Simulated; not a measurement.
# Co2TaGa, HSE06: a self-consistent calculation at fixed positions

Program: an electronic-structure code (development build), plane waves with its own PAW datasets. The cell is strained, with displaced atoms. It was generated, and needn't be a real material.

## Input

Lengths are in Å, energies in eV and positions fractional. Keys for the starting density, mixing and convergence are left out.

```yaml
crystal:
  lattice:
    - [-0.001055, 2.988763, 2.979906]
    - [2.990775, -0.011874, 2.990725]
    - [3.003959, 3.012767, -0.025059]
  atoms:
    - { symbol: Co, position: [0.25279, 0.241266, 0.274218], spin: 3.0 }
    - { symbol: Co, position: [0.799427, 0.761844, 0.643204], spin: -3.0 }
    - { symbol: Ta, position: [0.512615, 0.537188, 0.459487] }
    - { symbol: Ga, position: [0.055218, 0.000356, 0.02655] }
kpoints:
  mp_grid: { grid: [5, 5, 5], shift: [0, 0, 0] }
magnetization:
  spin_polarized: true
scf:
  occupations: { method: cold, width: 0.0111 }
hamiltonian:
  pseudopotentials: { kind: paw }
  xc: hse06
basis:
  ecutwfc: 420
```

## Result

- Free energy: -23964.8254 eV per cell, -5991.2064 eV per atom (its zero depends on the PAW datasets)
- Energy extrapolated to zero smearing: -23964.8254 eV per cell
- Valence electrons: 60
- k-points at the start of the run: 63
- Spin: collinear
- Total spin moment of the cell: about -2.1 μB

Electrons near each atom are the smooth valence density's integral over a sphere (radii in Å: Co 1.39, Ta 1.40, Ga 1.40). The spheres may overlap, only waves up to 11 Å⁻¹ are summed, and the values aren't ionic charges. The spin moments are the program's own, from other spheres that don't overlap.

| Atom | Electrons | Spin moment, μB |
|---|---|---|
| Co 1 | 17.09 | -1.42 |
| Co 2 | 17.21 | -1.38 |
| Ta 3 | 11.33 | 0.25 |
| Ga 4 | 12.61 | 0.01 |

Long-wave Fourier components of the smooth valence density, as the integral over the cell of the density times exp(-iG·r), in electrons:

| h k l | d, Å | Re | Im |
|---|---|---|---|
| 0 0 1 | 3.489 | -8.26 | -6.39 |
| 0 1 0 | 3.469 | 4.18 | 1.76 |
| 1 0 0 | 3.452 | 5.58 | -3.39 |
| 1 1 1 | 3.450 | 6.34 | -3.93 |
| 1 0 1 | 3.006 | -9.99 | -5.68 |
| 0 1 1 | 2.998 | -7.56 | -7.33 |
| 1 1 0 | 2.998 | -9.63 | -0.85 |
| 0 1 -1 | 2.136 | 27.9 | -5.39 |
| 1 1 2 | 2.127 | 24.8 | 1.76 |
| 1 0 -1 | 2.125 | 26.3 | -9.58 |
| 1 -1 0 | 2.119 | 30.3 | -4.95 |
| 1 2 1 | 2.115 | 29.7 | -3.14 |
| 2 1 1 | 2.110 | 28.2 | -7.55 |
| 1 0 2 | 1.821 | 12.7 | -1.38 |

This state isn't known to be the ground state.
